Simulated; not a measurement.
# Ba2FeMoO6, a composed functional +U: a self-consistent calculation at fixed positions

Program: an electronic-structure code (development build), plane waves with its own PAW datasets. The cell is a slab in vacuum. It was generated, and needn't be a real material.

## Input

Lengths are in Å, energies in eV and positions fractional. Keys for the starting density, mixing and convergence are left out.

```yaml
crystal:
  lattice:
    - [8.405927, 0.0, 0.0]
    - [0.120905, 5.740559, 0.0]
    - [0.0, 0.0, 18.428345]
  atoms:
    - { symbol: Ba, position: [0.370878, 0.627891, 0.46195169] }
    - { symbol: Ba, position: [0.86701, 0.628937, 0.46124598] }
    - { symbol: Fe, position: [0.617093, 0.132792, 0.46343837], spin: 4.0 }
    - { symbol: Mo, position: [0.100885, 0.118398, 0.46840108], spin: 2.0 }
    - { symbol: O, position: [0.617183, 0.84191, 0.52929951] }
    - { symbol: O, position: [0.08048, 0.369643, 0.53560879] }
    - { symbol: O, position: [0.107271, 0.888469, 0.53117018] }
    - { symbol: O, position: [0.597691, 0.404709, 0.53875402] }
    - { symbol: O, position: [0.365876, 0.108203, 0.4703139] }
    - { symbol: O, position: [0.872408, 0.10882, 0.4630401] }
kpoints:
  mp_grid: { grid: [2, 3, 1], shift: [0.0, 0.5, 0.0] }
magnetization:
  spin_polarized: true
scf:
  occupations: { method: gaussian, width: 0.0432 }
hamiltonian:
  pseudopotentials: { kind: paw }
  xc: { exchange: { b88: 0.32, slater: 0.68 }, correlation: pbe }
  hubbard:
    projectors: all-electron-ortho-atomic
    sites: [{ species: Fe, l: d, u: 3.58, j: 0.71 }]
efield:
  axis: 3
  dipole_correction: true
  amplitude: 0.224
basis:
  ecutwfc: 420
```

## Result

- Free energy: -24188.7992 eV per cell, -2418.8799 eV per atom (its zero depends on the PAW datasets)
- Energy extrapolated to zero smearing: -24188.7992 eV per cell
- Valence electrons: 86
- k-points at the start of the run: 4
- Spin: collinear
- Total spin moment of the cell: about 6.0 μB

Electrons near each atom are the smooth valence density's integral over a sphere (radii in Å: Ba 1.40, Fe 1.40, Mo 1.40, O 0.95). The spheres may overlap, only waves up to 11 Å⁻¹ are summed, and the values aren't ionic charges. The spin moments are the program's own, from other spheres that don't overlap.

| Atom | Electrons | Spin moment, μB |
|---|---|---|
| Ba 1 | 7.34 | 0.00 |
| Ba 2 | 7.35 | 0.00 |
| Fe 3 | 15.18 | 3.44 |
| Mo 4 | 13.32 | 0.18 |
| O 5 | 5.38 | 0.46 |
| O 6 | 5.49 | 0.05 |
| O 7 | 5.61 | 0.02 |
| O 8 | 5.34 | 0.53 |
| O 9 | 5.47 | 0.07 |
| O 10 | 5.58 | 0.03 |

Eigenvalues of the Hubbard occupation matrices (spin up; spin down):

- Fe 3 3d: 0.98 0.98 0.99 1.00 1.00; 0.10 0.14 0.17 0.28 0.56

Long-wave Fourier components of the smooth valence density, as its integral over the cell times exp(-iG·r), in electrons:

| h k l | d, Å | Re | Im |
|---|---|---|---|
| 0 0 1 | 18.428 | -82.5 | -8.11 |
| 0 0 2 | 9.214 | 73.0 | 14.6 |
| 1 0 0 | 8.404 | -0.52 | 3.43 |
| 1 0 1 | 7.646 | 1.27 | -3.03 |
| 1 0 -1 | 7.646 | -0.11 | -3.58 |
| 1 0 2 | 6.209 | -2.12 | 2.19 |
| 1 0 -2 | 6.209 | 0.73 | 3.61 |
| 0 0 3 | 6.143 | -59.2 | -18.7 |
| 0 1 0 | 5.741 | 16.0 | -14.3 |
| 0 1 1 | 5.481 | -18.6 | 9.85 |
| 0 1 -1 | 5.481 | -12.8 | 17.9 |
| 1 0 3 | 4.959 | 2.83 | -0.86 |
| 1 0 -3 | 4.959 | -1.45 | -3.46 |
| 0 1 2 | 4.872 | 20.4 | -4.98 |

This state isn't known to be the ground state.
